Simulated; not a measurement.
# O4F4In4, r2SCAN: a self-consistent calculation at fixed positions

Program: an electronic-structure code (development build), plane waves with its own PAW datasets. The cell is strained, with displaced atoms. It was generated, and needn't be a real material.

## Input

Lengths are in Å, energies in eV and positions fractional. Keys for the starting density, mixing and convergence are left out.

```yaml
crystal:
  lattice:
    - [-4.141206, -0.031475, 3.42189]
    - [4.267104, -0.066027, 3.571344]
    - [0.04189, 5.060282, 3.42607]
  atoms:
    - { symbol: O, position: [0.708446, 0.962982, 0.528428] }
    - { symbol: O, position: [0.003017, 0.230002, 0.991849] }
    - { symbol: O, position: [0.273664, 0.989706, 0.461654] }
    - { symbol: O, position: [0.992962, 0.775425, 0.015522] }
    - { symbol: F, position: [0.456622, 0.457733, 0.033011] }
    - { symbol: F, position: [0.988238, 0.499976, 0.516024] }
    - { symbol: F, position: [0.520062, 0.491563, 0.50285] }
    - { symbol: F, position: [0.488358, 0.006496, 0.994562] }
    - { symbol: In, position: [0.684228, 0.333828, 0.258335] }
    - { symbol: In, position: [0.076302, 0.921702, 0.238035] }
    - { symbol: In, position: [0.342841, 0.723285, 0.73585] }
    - { symbol: In, position: [0.923753, 0.088787, 0.737068] }
kpoints:
  mp_grid: { grid: [4, 4, 4], shift: [0.0, 0.5, 0.5] }
magnetization:
  spin_polarized: false
scf:
  occupations: { method: gaussian, width: 0.0294 }
  lower_state_search: "off"
hamiltonian:
  pseudopotentials: { kind: paw }
  xc: r2scan
basis:
  ecutwfc: 500
```

## Result

- Free energy: -27963.9238 eV per cell, -2330.3270 eV per atom (its zero depends on the PAW datasets)
- Energy extrapolated to zero smearing: -27963.9238 eV per cell
- Valence electrons: 104
- k-points at the start of the run: 32
- Spin: not polarised

Electrons near each atom are the smooth valence density's integral over a sphere (radii in Å: O 0.95, F 0.96, In 1.40). The spheres may overlap, only waves up to 11 Å⁻¹ are summed, and the values aren't ionic charges.

| Atom | Electrons |
|---|---|
| O 1 | 5.86 |
| O 2 | 5.73 |
| O 3 | 5.78 |
| O 4 | 5.79 |
| F 5 | 6.73 |
| F 6 | 6.76 |
| F 7 | 6.76 |
| F 8 | 6.78 |
| In 9 | 11.48 |
| In 10 | 11.88 |
| In 11 | 11.87 |
| In 12 | 11.51 |

Long-wave Fourier components of the smooth valence density, as its integral over the cell times exp(-iG·r), in electrons:

| h k l | d, Å | Re | Im |
|---|---|---|---|
| 0 0 1 | 5.107 | -1.33 | -0.99 |
| 0 1 0 | 4.876 | 10.4 | -0.07 |
| 0 1 1 | 4.770 | -3.52 | 0.40 |
| 1 0 0 | 4.723 | 4.27 | -0.13 |
| 1 0 1 | 4.661 | 6.77 | -3.86 |
| 1 -1 0 | 4.202 | -1.76 | -2.92 |
| 1 1 1 | 3.494 | 4.31 | 1.72 |
| 1 -1 1 | 3.257 | -24.3 | -3.69 |
| 1 -1 -1 | 3.233 | 31.1 | 2.80 |
| 0 1 -1 | 2.925 | 9.91 | -4.91 |
| 1 1 0 | 2.921 | 26.5 | -2.95 |
| 1 0 -1 | 2.883 | -3.24 | -3.10 |
| 0 1 2 | 2.857 | -5.59 | 0.96 |
| 1 1 2 | 2.847 | -24.9 | 1.89 |

This state isn't known to be the ground state.
